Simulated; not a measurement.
# Sn5Mg10, a composed functional: a self-consistent calculation at fixed positions

Program: an electronic-structure code (development build), plane waves with its own PAW datasets. The cell is a slab in vacuum. It was generated, and needn't be a real material.

## Input

Lengths are in Å, energies in eV and positions fractional. Keys for the starting density, mixing and convergence are left out.

```yaml
crystal:
  lattice:
    - [4.644254, 0.0, 0.0]
    - [2.360889, 3.943351, 0.0]
    - [0.0, 0.0, 34.93364109]
  atoms:
    - { symbol: Sn, position: [0.111111, 0.96799, 0.24331847] }
    - { symbol: Sn, position: [0.427747, 0.341241, 0.33560005] }
    - { symbol: Sn, position: [0.727166, 0.778343, 0.45670271] }
    - { symbol: Sn, position: [0.054282, 0.00279, 0.56310212] }
    - { symbol: Sn, position: [0.343985, 0.387925, 0.67548346] }
    - { symbol: Mg, position: [0.44008, 0.315272, 0.27182762] }
    - { symbol: Mg, position: [0.714656, 0.694717, 0.36872189] }
    - { symbol: Mg, position: [0.114751, 0.931952, 0.48416347] }
    - { symbol: Mg, position: [0.421559, 0.333218, 0.59388588] }
    - { symbol: Mg, position: [0.713593, 0.731863, 0.71263974] }
    - { symbol: Mg, position: [0.010186, 0.071851, 0.32866537] }
    - { symbol: Mg, position: [0.440039, 0.365882, 0.42093712] }
    - { symbol: Mg, position: [0.715603, 0.72955, 0.52840458] }
    - { symbol: Mg, position: [0.137535, 0.96202, 0.64200769] }
    - { symbol: Mg, position: [0.432021, 0.339384, 0.75668153] }
kpoints:
  mp_grid: { grid: [5, 5, 1], shift: [0.5, 0.5, 0.0] }
magnetization:
  spin_polarized: false
scf:
  occupations: { method: fermi_dirac, width: 0.034 }
  lower_state_search: "off"
hamiltonian:
  pseudopotentials: { kind: paw }
  xc: { exchange: r2scan, correlation: pbe }
efield:
  axis: 3
  dipole_correction: true
  amplitude: 0.192
basis:
  ecutwfc: 500
```

## Result

- Free energy: -49451.0255 eV per cell, -3296.7350 eV per atom (its zero depends on the PAW datasets)
- Energy extrapolated to zero smearing: -49451.0119 eV per cell
- Valence electrons: 170
- k-points at the start of the run: 13
- Spin: not polarised

Electrons near each atom are the smooth valence density's integral over a sphere (radii in Å: Sn 1.40, Mg 1.40). The spheres may overlap, only waves up to 11 Å⁻¹ are summed, and the values aren't ionic charges.

| Atom | Electrons |
|---|---|
| Sn 1 | 12.18 |
| Sn 2 | 12.75 |
| Sn 3 | 12.64 |
| Sn 4 | 12.54 |
| Sn 5 | 12.48 |
| Mg 6 | 9.27 |
| Mg 7 | 8.95 |
| Mg 8 | 9.11 |
| Mg 9 | 8.92 |
| Mg 10 | 8.84 |
| Mg 11 | 9.21 |
| Mg 12 | 8.89 |
| Mg 13 | 9.03 |
| Mg 14 | 8.97 |
| Mg 15 | 8.66 |

Long-wave Fourier components of the smooth valence density, as its integral over the cell times exp(-iG·r), in electrons:

| h k l | d, Å | Re | Im |
|---|---|---|---|
| 0 0 1 | 34.934 | -96.9 | -8.83 |
| 0 0 2 | 17.467 | -15.3 | 2.21 |
| 0 0 3 | 11.645 | 29.1 | 6.28 |
| 0 0 4 | 8.733 | 14.3 | -3.31 |
| 0 0 5 | 6.987 | -17.8 | -0.26 |
| 0 0 6 | 5.822 | -2.92 | -2.19 |
| 0 0 7 | 4.990 | 1.01 | -2.47 |
| 0 0 8 | 4.367 | -2.02 | 16.3 |
| 1 1 0 | 4.019 | 11.8 | 22.8 |
| 1 1 1 | 3.993 | -7.02 | -18.2 |
| 1 1 -1 | 3.993 | 1.91 | 2.68 |
| 1 0 0 | 3.985 | -14.0 | -13.9 |
| 1 0 1 | 3.959 | 6.29 | -5.46 |
| 1 0 -1 | 3.959 | 0.63 | 5.02 |

This state isn't known to be the ground state.
